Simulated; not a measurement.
# Dy2B4C4, PBE: a self-consistent calculation at fixed positions

Program: an electronic-structure code (development build), plane waves with its own PAW datasets. The cell is strained, with displaced atoms. It was generated, and needn't be a real material.

## Input

Lengths are in Å, energies in eV and positions fractional. Keys for the starting density, mixing and convergence are left out.

```yaml
crystal:
  lattice:
    - [5.368262, 0.039443, 0.020288]
    - [0.039443, 5.529749, -0.067144]
    - [0.013505, -0.044696, 3.618094]
  atoms:
    - { symbol: Dy, position: [0.011046, 0.99776, 0.991667] }
    - { symbol: Dy, position: [0.520697, 0.509398, 0.009369] }
    - { symbol: B, position: [0.37333, 0.863052, 0.502078] }
    - { symbol: B, position: [0.145142, 0.365638, 0.502459] }
    - { symbol: B, position: [0.647416, 0.121651, 0.469725] }
    - { symbol: B, position: [0.871305, 0.62829, 0.471419] }
    - { symbol: C, position: [0.157049, 0.667579, 0.503523] }
    - { symbol: C, position: [0.325369, 0.164546, 0.481868] }
    - { symbol: C, position: [0.833493, 0.331769, 0.512566] }
    - { symbol: C, position: [0.656561, 0.853828, 0.504022] }
kpoints:
  mp_grid: { grid: [4, 3, 5], shift: [0.5, 0.0, 0.5] }
magnetization:
  spin_polarized: false
scf:
  occupations: { method: fermi_dirac }
  lower_state_search: "off"
hamiltonian:
  pseudopotentials: { kind: paw }
  xc: pbe
basis:
  ecutwfc: 420
```

## Result

- Free energy: -22834.4330 eV per cell, -2283.4433 eV per atom (its zero depends on the PAW datasets)
- Energy extrapolated to zero smearing: -22833.7045 eV per cell
- Valence electrons: 68
- k-points at the start of the run: 30
- Spin: not polarised

Electrons near each atom are the smooth valence density's integral over a sphere (radii in Å: Dy 1.40, B 1.15, C 1.06). The spheres may overlap, only waves up to 11 Å⁻¹ are summed, and the values aren't ionic charges.

| Atom | Electrons |
|---|---|
| Dy 1 | 17.98 |
| Dy 2 | 17.96 |
| B 3 | 3.70 |
| B 4 | 3.69 |
| B 5 | 3.75 |
| B 6 | 3.55 |
| C 7 | 4.21 |
| C 8 | 4.20 |
| C 9 | 4.16 |
| C 10 | 4.34 |

Long-wave Fourier components of the smooth valence density, as its integral over the cell times exp(-iG·r), in electrons:

| h k l | d, Å | Re | Im |
|---|---|---|---|
| 0 1 0 | 5.528 | 0.54 | 1.11 |
| 1 0 0 | 5.368 | 0.26 | 0.97 |
| 1 1 0 | 3.879 | 22.9 | -3.41 |
| 1 -1 0 | 3.823 | 22.7 | -1.77 |
| 0 0 1 | 3.617 | 10.3 | -0.66 |
| 0 1 -1 | 3.062 | -0.21 | -0.14 |
| 1 0 1 | 3.010 | 0.14 | 2.48 |
| 0 1 1 | 2.993 | -0.47 | 2.20 |
| 1 0 -1 | 2.989 | -0.13 | -0.78 |
| 0 2 0 | 2.764 | 19.3 | -0.90 |
| 2 0 0 | 2.684 | 18.0 | -4.92 |
| 1 1 -1 | 2.661 | 26.8 | -3.32 |
| 1 -1 1 | 2.658 | 26.9 | -2.40 |
| 1 1 1 | 2.630 | 26.9 | -2.54 |

This state isn't known to be the ground state.
